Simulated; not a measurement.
# Dy2C4Ni2, r2SCAN: a self-consistent calculation at fixed positions

Program: an electronic-structure code (development build), plane waves with its own PAW datasets. The cell is a slab in vacuum. It was generated, and needn't be a real material.

## Input

Lengths are in Å, energies in eV and positions fractional. Keys for the starting density, mixing and convergence are left out.

```yaml
crystal:
  lattice:
    - [3.542213, 0.0, 0.0]
    - [-0.070434, 3.652278, 0.0]
    - [0.0, 0.0, 22.84449681]
  atoms:
    - { symbol: Dy, position: [0.021382, 0.066404, 0.37208086] }
    - { symbol: Dy, position: [0.053939, 0.380417, 0.52796507] }
    - { symbol: C, position: [0.527195, 0.361771, 0.44490341] }
    - { symbol: C, position: [0.576659, 0.676487, 0.59729942] }
    - { symbol: C, position: [0.520298, 0.553291, 0.39491228] }
    - { symbol: C, position: [0.551524, 0.859987, 0.5511141] }
    - { symbol: Ni, position: [0.53846, 0.878348, 0.47074043] }
    - { symbol: Ni, position: [0.578961, 0.182771, 0.62791914] }
kpoints:
  mp_grid: { grid: [5, 5, 1], shift: [0.5, 0.5, 0.0] }
magnetization:
  spin_polarized: false
scf:
  occupations: { method: fermi_dirac, width: 0.055 }
hamiltonian:
  pseudopotentials: { kind: paw }
  xc: r2scan
efield:
  axis: 3
  dipole_correction: true
basis:
  ecutwfc: 500
```

## Result

- Free energy: -33923.1327 eV per cell, -4240.3916 eV per atom (its zero depends on the PAW datasets)
- Energy extrapolated to zero smearing: -33922.9920 eV per cell
- Valence electrons: 92
- k-points at the start of the run: 13
- Spin: not polarised

Electrons near each atom are the smooth valence density's integral over a sphere (radii in Å: Dy 1.40, C 1.06, Ni 1.38). The spheres may overlap, only waves up to 11 Å⁻¹ are summed, and the values aren't ionic charges.

| Atom | Electrons |
|---|---|
| Dy 1 | 17.90 |
| Dy 2 | 17.97 |
| C 3 | 4.39 |
| C 4 | 4.42 |
| C 5 | 4.21 |
| C 6 | 4.58 |
| Ni 7 | 18.72 |
| Ni 8 | 17.76 |

Long-wave Fourier components of the smooth valence density, as its integral over the cell times exp(-iG·r), in electrons:

| h k l | d, Å | Re | Im |
|---|---|---|---|
| 0 0 1 | 22.845 | -77.1 | -1.40 |
| 0 0 2 | 11.422 | 41.5 | 1.54 |
| 0 0 3 | 7.615 | -5.63 | -0.58 |
| 0 0 4 | 5.711 | -12.4 | -0.39 |
| 0 0 5 | 4.569 | 7.72 | 0.55 |
| 0 0 6 | 3.807 | 10.3 | 0.09 |
| 0 1 0 | 3.652 | 15.2 | -15.2 |
| 0 1 1 | 3.607 | -3.47 | 3.33 |
| 0 1 -1 | 3.607 | -17.0 | 16.7 |
| 1 0 0 | 3.542 | -10.4 | 6.84 |
| 1 0 1 | 3.500 | 3.82 | -18.7 |
| 1 0 -1 | 3.500 | 14.8 | 8.87 |
| 0 1 2 | 3.479 | -11.7 | 12.7 |
| 0 1 -2 | 3.479 | 9.24 | -8.39 |

This state isn't known to be the ground state.
